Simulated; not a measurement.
# Sb2Au2Na4, HSE06: a self-consistent calculation at fixed positions

Program: an electronic-structure code (development build), plane waves with its own PAW datasets. The cell is strained, with displaced atoms. It was generated, and needn't be a real material.

## Input

Lengths are in Å, energies in eV and positions fractional. Keys for the starting density, mixing and convergence are left out.

```yaml
crystal:
  lattice:
    - [4.418988, 3.601976, -0.013634]
    - [4.52255, -3.729052, -0.024313]
    - [0.023887, -0.008248, -5.697842]
  atoms:
    - { symbol: Sb, position: [0.214546, 0.791207, 0.743689] }
    - { symbol: Sb, position: [0.78465, 0.208455, 0.252123] }
    - { symbol: Au, position: [0.50763, 0.508226, 0.004975] }
    - { symbol: Au, position: [0.492677, 0.487981, 0.501628] }
    - { symbol: Na, position: [0.645556, 0.986355, 0.74311] }
    - { symbol: Na, position: [0.329946, 0.019101, 0.253725] }
    - { symbol: Na, position: [0.981852, 0.652601, 0.251297] }
    - { symbol: Na, position: [0.010382, 0.332752, 0.758236] }
kpoints:
  mp_grid: { grid: [2, 2, 2], shift: [0, 0, 0] }
magnetization:
  spin_polarized: false
scf:
  occupations: { method: fermi_dirac }
hamiltonian:
  pseudopotentials: { kind: paw }
  xc: hse06
basis:
  ecutwfc: 420
```

## Result

The hybrid ran on the mesh above. Its free energy and density were then corrected to a 3×3×3 mesh, by adding the change that a PBE run showed between the two meshes.

- Free energy: -45231.7107 eV per cell, -5653.9638 eV per atom (its zero depends on the PAW datasets)
- Valence electrons: 104
- k-points at the start of the run: 8
- Spin: not polarised

Electrons near each atom are the smooth valence density's integral over a sphere (radii in Å: Sb 1.40, Au 1.40, Na 1.40). The spheres may overlap, only waves up to 11 Å⁻¹ are summed, and the values aren't ionic charges.

| Atom | Electrons |
|---|---|
| Sb 1 | 13.35 |
| Sb 2 | 13.38 |
| Au 3 | 18.02 |
| Au 4 | 18.04 |
| Na 5 | 8.31 |
| Na 6 | 8.30 |
| Na 7 | 8.28 |
| Na 8 | 8.28 |

Long-wave Fourier components of the smooth valence density, as the integral over the cell of the density times exp(-iG·r), in electrons:

| h k l | d, Å | Re | Im |
|---|---|---|---|
| 0 1 0 | 5.748 | -19.0 | -1.05 |
| 0 0 1 | 5.698 | -0.87 | -0.37 |
| 1 0 0 | 5.590 | -20.0 | -0.23 |
| 1 1 0 | 4.469 | 34.5 | -0.81 |
| 0 1 1 | 4.062 | -11.3 | 2.07 |
| 0 1 -1 | 4.031 | 9.56 | 0.31 |
| 1 0 1 | 3.997 | 10.9 | 0.95 |
| 1 0 -1 | 3.984 | -9.96 | 2.09 |
| 1 -1 0 | 3.664 | -4.26 | -0.86 |
| 1 1 1 | 3.531 | 0.60 | -3.50 |
| 1 1 -1 | 3.502 | -1.33 | -3.20 |
| 1 -1 -1 | 3.086 | 15.8 | 1.87 |
| 1 -1 1 | 3.078 | -14.7 | -0.32 |
| 0 2 0 | 2.874 | 14.9 | -0.44 |

This state isn't known to be the ground state.
